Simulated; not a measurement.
# CrRb2F6, PBE +U: a self-consistent calculation at fixed positions

Program: an electronic-structure code (development build), plane waves with its own PAW datasets. The cell matches entry 1541454 of the Crystallography Open Database, at 1.036 times its volume per atom.

## Input

Lengths are in Å, energies in eV and positions fractional. Keys for the starting density, mixing and convergence are left out.

```yaml
crystal:
  lattice:
    - [0.0, 4.31150649, 4.31150649]
    - [4.31150649, 0.0, 4.31150649]
    - [4.31150649, 4.31150649, 0.0]
  atoms:
    - { symbol: Cr, position: [0.0, 0.0, 0.0] }
    - { symbol: Rb, position: [0.25, 0.25, 0.25] }
    - { symbol: Rb, position: [0.75, 0.75, 0.75] }
    - { symbol: F, position: [0.798, 0.202, 0.202] }
    - { symbol: F, position: [0.202, 0.798, 0.202] }
    - { symbol: F, position: [0.202, 0.798, 0.798] }
    - { symbol: F, position: [0.798, 0.202, 0.798] }
    - { symbol: F, position: [0.202, 0.202, 0.798] }
    - { symbol: F, position: [0.798, 0.798, 0.202] }
kpoints:
  mp_grid: { grid: [4, 4, 4], shift: [0.0, 0.0, 0.0] }
magnetization:
  spin_polarized: true
scf:
  occupations: { method: fermi_dirac, width: 0.0176 }
hamiltonian:
  pseudopotentials: { kind: paw }
  xc: pbe
  hubbard:
    projectors: all-electron-ortho-atomic
    sites: [{ species: Cr, l: d, u_eff: 1.35 }]
basis:
  ecutwfc: 420
```

## Result

- Free energy: -14768.8086 eV per cell, -1640.9787 eV per atom (its zero depends on the PAW datasets)
- Energy extrapolated to zero smearing: -14768.8086 eV per cell
- Valence electrons: 74
- k-points at the start of the run: 36 (the crystal's symmetry wasn't imposed)
- Spin: collinear
- Total spin moment of the cell: about 2.0 μB

Electrons near each atom are the smooth valence density's integral over a sphere (radii in Å: Cr 1.40, Rb 1.40, F 0.96). The spheres may overlap, only waves up to 11 Å⁻¹ are summed, and the values aren't ionic charges. The spin moments are the program's own, from other spheres that don't overlap.

| Atom | Electrons | Spin moment, μB |
|---|---|---|
| Cr 1 | 16.86 | 1.49 |
| Rb 2 | 7.45 | 0.00 |
| Rb 3 | 7.45 | 0.00 |
| F 4 | 6.77 | 0.02 |
| F 5 | 6.77 | 0.02 |
| F 6 | 6.77 | 0.02 |
| F 7 | 6.77 | 0.02 |
| F 8 | 6.77 | 0.02 |
| F 9 | 6.77 | 0.02 |

Eigenvalues of the Hubbard occupation matrices (spin up; spin down):

- Cr 1 3d: 0.28 0.34 0.34 0.97 0.97; 0.18 0.18 0.22 0.31 0.31

Long-wave Fourier components of the smooth valence density, as its integral over the cell times exp(-iG·r), in electrons:

| h k l | d, Å | Re | Im |
|---|---|---|---|
| 0 0 1 | 4.979 | 23.0 | 0.00 |
| 0 1 0 | 4.979 | 23.1 | 0.00 |
| 1 0 0 | 4.979 | 23.0 | 0.00 |
| 1 1 1 | 4.979 | 23.0 | 0.00 |
| 0 1 1 | 4.311 | 14.0 | 0.00 |
| 1 0 1 | 4.311 | 14.0 | 0.00 |
| 1 1 0 | 4.311 | 14.0 | 0.00 |
| 0 1 -1 | 3.049 | 10.6 | 0.00 |
| 1 0 -1 | 3.049 | 10.5 | 0.00 |
| 1 1 2 | 3.049 | 10.5 | 0.00 |
| 1 2 1 | 3.049 | 10.6 | 0.00 |
| 1 -1 0 | 3.049 | 10.6 | 0.00 |
| 2 1 1 | 3.049 | 10.5 | 0.00 |
| 0 1 2 | 2.600 | 6.30 | 0.00 |

This state isn't known to be the ground state.
